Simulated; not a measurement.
# Tl4Zr2S6, r2SCAN: a self-consistent calculation at fixed positions

Program: an electronic-structure code (development build), plane waves with its own PAW datasets. The cell is disordered. It was generated, and needn't be a real material.

## Input

Lengths are in Å, energies in eV and positions fractional. Keys for the starting density, mixing and convergence are left out.

```yaml
crystal:
  lattice:
    - [7.433801, 0.326896, -1.114207]
    - [0.306901, 6.530114, 0.278894]
    - [-0.93704, 0.830352, 7.296022]
  atoms:
    - { symbol: Tl, position: [0.553478, 0.016992, 0.972731] }
    - { symbol: Tl, position: [0.145673, 0.342609, 0.895892] }
    - { symbol: Tl, position: [0.140829, 0.578843, 0.490835] }
    - { symbol: Tl, position: [0.551033, 0.502971, 0.020713] }
    - { symbol: Zr, position: [0.169681, 0.813291, 0.057064] }
    - { symbol: Zr, position: [0.932073, 0.152204, 0.298179] }
    - { symbol: S, position: [0.505397, 0.938453, 0.457414] }
    - { symbol: S, position: [0.866388, 0.103233, 0.706995] }
    - { symbol: S, position: [0.741999, 0.716858, 0.328227] }
    - { symbol: S, position: [0.323929, 0.310493, 0.293402] }
    - { symbol: S, position: [0.749857, 0.736287, 0.782007] }
    - { symbol: S, position: [0.525602, 0.343191, 0.640092] }
kpoints:
  mp_grid: { grid: [3, 3, 3], shift: [0.5, 0.0, 0.0] }
magnetization:
  spin_polarized: false
scf:
  occupations: { method: fermi_dirac, width: 0.049 }
  lower_state_search: "off"
hamiltonian:
  pseudopotentials: { kind: paw }
  xc: r2scan
basis:
  ecutwfc: 500
```

## Result

- Free energy: -59653.3031 eV per cell, -4971.1086 eV per atom (its zero depends on the PAW datasets)
- Energy extrapolated to zero smearing: -59653.2632 eV per cell
- Valence electrons: 112
- k-points at the start of the run: 14
- Spin: not polarised

Electrons near each atom are the smooth valence density's integral over a sphere (radii in Å: Tl 1.40, Zr 1.40, S 1.32). The spheres may overlap, only waves up to 11 Å⁻¹ are summed, and the values aren't ionic charges.

| Atom | Electrons |
|---|---|
| Tl 1 | 11.21 |
| Tl 2 | 11.23 |
| Tl 3 | 11.20 |
| Tl 4 | 11.23 |
| Zr 5 | 9.58 |
| Zr 6 | 9.56 |
| S 7 | 4.93 |
| S 8 | 5.02 |
| S 9 | 5.04 |
| S 10 | 5.07 |
| S 11 | 5.00 |
| S 12 | 5.02 |

Long-wave Fourier components of the smooth valence density, as the integral over the cell of the density times exp(-iG·r), in electrons:

| h k l | d, Å | Re | Im |
|---|---|---|---|
| 1 0 0 | 7.192 | -2.76 | -4.51 |
| 0 0 1 | 7.023 | 14.1 | -3.29 |
| 0 1 0 | 6.417 | -3.88 | -3.91 |
| 1 0 -1 | 5.932 | -9.11 | 1.31 |
| 0 1 1 | 5.220 | 6.79 | -4.81 |
| 1 1 0 | 5.128 | -3.77 | 11.1 |
| 1 -1 0 | 4.508 | 1.40 | 14.1 |
| 1 -1 -1 | 4.454 | 7.93 | -4.44 |
| 1 0 1 | 4.437 | -13.9 | -4.98 |
| 0 1 -1 | 4.368 | 0.47 | 1.98 |
| 1 1 -1 | 4.265 | 7.38 | 0.62 |
| 1 1 1 | 4.028 | -1.87 | -15.8 |
| 2 0 -1 | 3.646 | -2.94 | -14.9 |
| 2 0 0 | 3.596 | 7.56 | -22.1 |

This state isn't known to be the ground state.
